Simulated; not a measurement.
# O4Tm8, PBE: a self-consistent calculation at fixed positions

Program: an electronic-structure code (development build), plane waves with its own PAW datasets. The cell is a known structure type with other elements put in, at an estimated volume. It was generated, and needn't be a real material.

## Input

Lengths are in Å, energies in eV and positions fractional. Keys for the starting density, mixing and convergence are left out.

```yaml
crystal:
  lattice:
    - [3.62792761, 3.18038797, 0.0]
    - [0.0, 3.18038797, 10.47433219]
    - [3.62792761, 0.0, 10.47433219]
  atoms:
    - { symbol: O, position: [0.25, 0.25, 0.75] }
    - { symbol: O, position: [0.75, 0.75, 0.25] }
    - { symbol: O, position: [0.0, 0.0, 0.5] }
    - { symbol: O, position: [0.5, 0.5, 0.0] }
    - { symbol: Tm, position: [0.0205, 0.9795, 0.1525] }
    - { symbol: Tm, position: [0.5205, 0.4795, 0.6525] }
    - { symbol: Tm, position: [0.0975, 0.4025, 0.2295] }
    - { symbol: Tm, position: [0.5975, 0.9025, 0.7295] }
    - { symbol: Tm, position: [0.4025, 0.0975, 0.2705] }
    - { symbol: Tm, position: [0.9025, 0.5975, 0.7705] }
    - { symbol: Tm, position: [0.4795, 0.5205, 0.3475] }
    - { symbol: Tm, position: [0.9795, 0.0205, 0.8475] }
kpoints:
  mp_grid: { grid: [4, 4, 4], shift: [0.5, 0.0, 0.5] }
magnetization:
  spin_polarized: false
scf:
  occupations: { method: gaussian, width: 0.02 }
hamiltonian:
  pseudopotentials: { kind: paw }
  xc: pbe
basis:
  ecutwfc: 420
```

## Result

- Free energy: -105566.6881 eV per cell, -8797.2240 eV per atom (its zero depends on the PAW datasets)
- Energy extrapolated to zero smearing: -105566.6734 eV per cell
- Valence electrons: 208
- k-points at the start of the run: 15
- Spin: not polarised

Electrons near each atom are the smooth valence density's integral over a sphere (radii in Å: O 0.95, Tm 1.40). The spheres may overlap, only waves up to 11 Å⁻¹ are summed, and the values aren't ionic charges.

| Atom | Electrons |
|---|---|
| O 1 | 5.73 |
| O 2 | 5.73 |
| O 3 | 5.73 |
| O 4 | 5.73 |
| Tm 5 | 21.14 |
| Tm 6 | 21.14 |
| Tm 7 | 21.14 |
| Tm 8 | 21.14 |
| Tm 9 | 21.14 |
| Tm 10 | 21.14 |
| Tm 11 | 21.14 |
| Tm 12 | 21.14 |

Long-wave Fourier components of the smooth valence density, as its integral over the cell times exp(-iG·r), in electrons:

| h k l | d, Å | Re | Im |
|---|---|---|---|
| 0 2 2 | 5.237 | 7.71 | 0.00 |
| 1 1 2 | 3.428 | 62.2 | 0.00 |
| 1 -1 0 | 3.428 | 62.2 | 0.00 |
| 1 0 -1 | 3.043 | 67.9 | 0.00 |
| 1 2 1 | 3.043 | 67.9 | 0.00 |
| 1 2 3 | 2.982 | -111 | 0.00 |
| 1 -2 -1 | 2.982 | 111 | 0.00 |
| 0 4 4 | 2.619 | -97.8 | 0.00 |
| 1 3 4 | 2.516 | -25.8 | 0.00 |
| 1 -3 -2 | 2.516 | -25.8 | 0.00 |
| 0 1 -1 | 2.392 | 35.7 | 0.00 |
| 2 1 1 | 2.392 | 35.7 | 0.00 |
| 1 4 3 | 2.351 | -100 | 0.00 |
| 1 -2 -3 | 2.351 | -100 | 0.00 |

This state isn't known to be the ground state.
